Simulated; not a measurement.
# Os2O4K4Cl8, r2SCAN: a self-consistent calculation at fixed positions

Program: an electronic-structure code (development build), plane waves with its own PAW datasets. The cell is disordered. It was generated, and needn't be a real material.

## Input

Lengths are in Å, energies in eV and positions fractional. Keys for the starting density, mixing and convergence are left out.

```yaml
crystal:
  lattice:
    - [6.414086, -0.416961, -0.763987]
    - [1.641802, 8.997128, -1.199005]
    - [-1.354284, -0.987149, 7.892639]
  atoms:
    - { symbol: Os, position: [0.436864, 0.102769, 0.467913] }
    - { symbol: Os, position: [0.888758, 0.072726, 0.407619] }
    - { symbol: O, position: [0.52777, 0.05682, 0.170058] }
    - { symbol: O, position: [0.834565, 0.353265, 0.412139] }
    - { symbol: O, position: [0.66088, 0.977777, 0.721934] }
    - { symbol: O, position: [0.259652, 0.329927, 0.188189] }
    - { symbol: K, position: [0.05849, 0.010315, 0.020619] }
    - { symbol: K, position: [0.194616, 0.29463, 0.800216] }
    - { symbol: K, position: [0.833671, 0.638776, 0.691416] }
    - { symbol: K, position: [0.249513, 0.785098, 0.522219] }
    - { symbol: Cl, position: [0.715286, 0.484628, 0.131087] }
    - { symbol: Cl, position: [0.459968, 0.590089, 0.861763] }
    - { symbol: Cl, position: [0.174678, 0.429533, 0.456979] }
    - { symbol: Cl, position: [0.257209, 0.571646, 0.140627] }
    - { symbol: Cl, position: [0.855749, 0.774709, 0.158532] }
    - { symbol: Cl, position: [0.551157, 0.881436, 0.91732] }
    - { symbol: Cl, position: [0.676693, 0.331439, 0.78423] }
    - { symbol: Cl, position: [0.461764, 0.794765, 0.161243] }
kpoints:
  mp_grid: { grid: [3, 2, 3], shift: [0.5, 0.0, 0.5] }
magnetization:
  spin_polarized: false
scf:
  occupations: { method: fermi_dirac }
  lower_state_search: "off"
hamiltonian:
  pseudopotentials: { kind: paw }
  xc: r2scan
basis:
  ecutwfc: 500
```

## Result

- Free energy: -39887.0617 eV per cell, -2215.9479 eV per atom (its zero depends on the PAW datasets)
- Energy extrapolated to zero smearing: -39886.7091 eV per cell
- Valence electrons: 148
- k-points at the start of the run: 10
- Spin: not polarised

Electrons near each atom are the smooth valence density's integral over a sphere (radii in Å: Os 1.40, O 0.95, K 1.40, Cl 1.28). The spheres may overlap, only waves up to 11 Å⁻¹ are summed, and the values aren't ionic charges.

| Atom | Electrons |
|---|---|
| Os 1 | 14.02 |
| Os 2 | 14.06 |
| O 3 | 5.30 |
| O 4 | 5.24 |
| O 5 | 5.29 |
| O 6 | 5.23 |
| K 7 | 7.80 |
| K 8 | 7.82 |
| K 9 | 7.79 |
| K 10 | 7.82 |
| Cl 11 | 6.02 |
| Cl 12 | 6.14 |
| Cl 13 | 5.98 |
| Cl 14 | 6.03 |
| Cl 15 | 6.13 |
| Cl 16 | 6.08 |
| Cl 17 | 6.07 |
| Cl 18 | 6.08 |

Long-wave Fourier components of the smooth valence density, as the integral over the cell of the density times exp(-iG·r), in electrons:

| h k l | d, Å | Re | Im |
|---|---|---|---|
| 0 1 0 | 8.850 | 13.2 | -6.58 |
| 0 0 1 | 7.508 | -7.62 | -11.4 |
| 0 1 -1 | 6.608 | -9.46 | 24.5 |
| 1 0 0 | 6.215 | -10.0 | 1.56 |
| 1 0 -1 | 5.512 | -2.92 | 5.16 |
| 1 1 -1 | 5.272 | -2.78 | -2.98 |
| 1 1 0 | 5.230 | -9.50 | 2.26 |
| 0 1 1 | 5.122 | -13.8 | 8.18 |
| 1 -1 0 | 4.954 | -3.21 | 11.5 |
| 0 2 0 | 4.425 | 11.6 | -4.50 |
| 0 2 -1 | 4.320 | 5.10 | 20.8 |
| 1 0 1 | 4.290 | -12.3 | -4.73 |
| 1 -1 -1 | 4.249 | 15.3 | 1.90 |
| 1 -1 1 | 4.029 | 21.7 | 7.34 |

This state isn't known to be the ground state.
